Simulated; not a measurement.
# N2Nd2, PBE with spin-orbit coupling: a self-consistent calculation at fixed positions

Program: an electronic-structure code (development build), plane waves with its own PAW datasets. The cell is a known structure type with other elements put in, at an estimated volume. It was generated, and needn't be a real material.

## Input

Lengths are in Å, energies in eV and positions fractional. Keys for the starting density, mixing and convergence are left out.

```yaml
crystal:
  lattice:
    - [0.0, 5.004724, 5.004724]
    - [2.502362, 0.0, 2.502362]
    - [2.502362, 2.502362, 0.0]
  atoms:
    - { symbol: "N", position: [0.0, 0.0, 0.0] }
    - { symbol: "N", position: [0.5, 0.0, 0.0] }
    - { symbol: Nd, position: [0.25, 0.5, 0.5], spin: 3, spin_axis: [0.73748, -0.07727, -0.67094] }
    - { symbol: Nd, position: [0.75, 0.5, 0.5], spin: 3, spin_axis: [0.73748, -0.07727, -0.67094] }
kpoints:
  mp_grid: { grid: [3, 6, 6], shift: [0.0, 0.0, 0.0] }
magnetization:
  noncollinear: true
  spin_orbit: true
scf:
  occupations: { method: fermi_dirac, width: 0.0127 }
hamiltonian:
  pseudopotentials: { kind: paw_fr }
  xc: pbe
basis:
  ecutwfc: 420
```

## Result

- Free energy: -15449.6391 eV per cell, -3862.4098 eV per atom (its zero depends on the PAW datasets)
- Energy extrapolated to zero smearing: -15449.6390 eV per cell
- Valence electrons: 38
- k-points at the start of the run: 56
- Spin: spinor wavefunctions
- Total spin moment of the cell: about (3.1, 2.8, -3.9) μB

Electrons near each atom are the smooth valence density's integral over a sphere (radii in Å: N 1.02, Nd 1.40). The spheres may overlap, only waves up to 11 Å⁻¹ are summed, and the values aren't ionic charges. The spin moments are the program's own, under a smooth weight round each atom that overlaps its neighbours', so an atom can show some of a neighbour's spin and they needn't add up to the total.

| Atom | Electrons | Spin moment (x, y, z), μB |
|---|---|---|
| N 1 | 4.81 | -0.04, -0.03, 0.05 |
| N 2 | 4.81 | -0.04, -0.03, 0.05 |
| Nd 3 | 11.67 | 1.43, 1.29, -1.82 |
| Nd 4 | 11.67 | 1.43, 1.29, -1.82 |

Long-wave Fourier components of the smooth valence density, as its integral over the cell times exp(-iG·r), in electrons:

| h k l | d, Å | Re | Im |
|---|---|---|---|
| 0 0 1 | 2.889 | -5.73 | 0.00 |
| 0 1 0 | 2.889 | -5.73 | 0.00 |
| 2 0 0 | 2.889 | -5.73 | 0.00 |
| 2 1 1 | 2.889 | -5.73 | 0.00 |
| 0 1 1 | 2.502 | 15.9 | 0.00 |
| 2 0 1 | 2.502 | 15.9 | 0.00 |
| 2 1 0 | 2.502 | 15.9 | 0.00 |
| 2 2 1 | 1.769 | 7.39 | 0.00 |
| 4 1 1 | 1.769 | 7.39 | 0.00 |
| 0 1 -1 | 1.769 | 7.38 | 0.00 |
| 2 0 -1 | 1.769 | 7.38 | 0.00 |
| 2 1 2 | 1.769 | 7.38 | 0.00 |
| 2 -1 0 | 1.769 | 7.39 | 0.00 |
| 0 1 2 | 1.509 | -0.11 | 0.00 |

This state isn't known to be the ground state. An open f shell has many self-consistent states, and a run often ends in a higher one.
